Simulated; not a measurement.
# ScHg, BLYP with spin-orbit coupling: a self-consistent calculation at fixed positions

Program: an electronic-structure code (development build), plane waves with its own PAW datasets. The cell is a known structure type with other elements put in, then strained and with its atoms displaced. It was generated, and needn't be a real material.

## Input

Lengths are in Å, energies in eV and positions fractional. Keys for the starting density, mixing and convergence are left out.

```yaml
crystal:
  lattice:
    - [-0.051344, 2.90089, 2.868277]
    - [2.736515, 0.001538, 2.815395]
    - [2.736455, 2.847947, 0.001598]
  atoms:
    - { symbol: Sc, position: [0.991374, 0.025555, 0.031299] }
    - { symbol: Hg, position: [0.472326, 0.472272, 0.550178] }
kpoints:
  mp_grid: { grid: [5, 6, 6], shift: [0.0, 0.0, 0.0] }
magnetization:
  noncollinear: true
  spin_orbit: true
scf:
  occupations: { method: fermi_dirac, width: 0.0389 }
hamiltonian:
  pseudopotentials: { kind: paw_fr }
  xc: blyp
basis:
  ecutwfc: 420
```

## Result

- Free energy: -16024.0930 eV per cell, -8012.0465 eV per atom (its zero depends on the PAW datasets)
- Energy extrapolated to zero smearing: -16024.0881 eV per cell
- Valence electrons: 31
- k-points at the start of the run: 92
- Spin: spinor wavefunctions, with every site's spin moment under 0.01 μB

Electrons near each atom are the smooth valence density's integral over a sphere (radii in Å: Sc 1.40, Hg 1.40). The spheres may overlap, only waves up to 11 Å⁻¹ are summed, and the values aren't ionic charges.

| Atom | Electrons |
|---|---|
| Sc 1 | 9.58 |
| Hg 2 | 18.86 |

Long-wave Fourier components of the smooth valence density, as its integral over the cell times exp(-iG·r), in electrons:

| h k l | d, Å | Re | Im |
|---|---|---|---|
| 1 0 0 | 3.322 | -6.48 | -1.97 |
| 1 1 1 | 3.241 | -6.88 | -2.46 |
| 0 0 1 | 3.241 | -6.05 | 2.81 |
| 0 1 0 | 3.240 | -6.46 | -3.40 |
| 1 0 1 | 2.873 | 17.9 | -2.55 |
| 1 1 0 | 2.840 | 17.1 | 3.43 |
| 0 1 1 | 2.761 | 16.9 | -3.65 |
| 2 1 1 | 2.039 | 11.8 | 0.58 |
| 1 -1 0 | 2.009 | 11.8 | 0.88 |
| 0 1 -1 | 2.001 | 10.9 | 3.76 |
| 1 0 -1 | 1.998 | 10.8 | 4.62 |
| 1 1 2 | 1.973 | 10.8 | -4.03 |
| 1 2 1 | 1.962 | 10.9 | -0.26 |
| 2 0 1 | 1.745 | -2.66 | -0.50 |

This state isn't known to be the ground state.
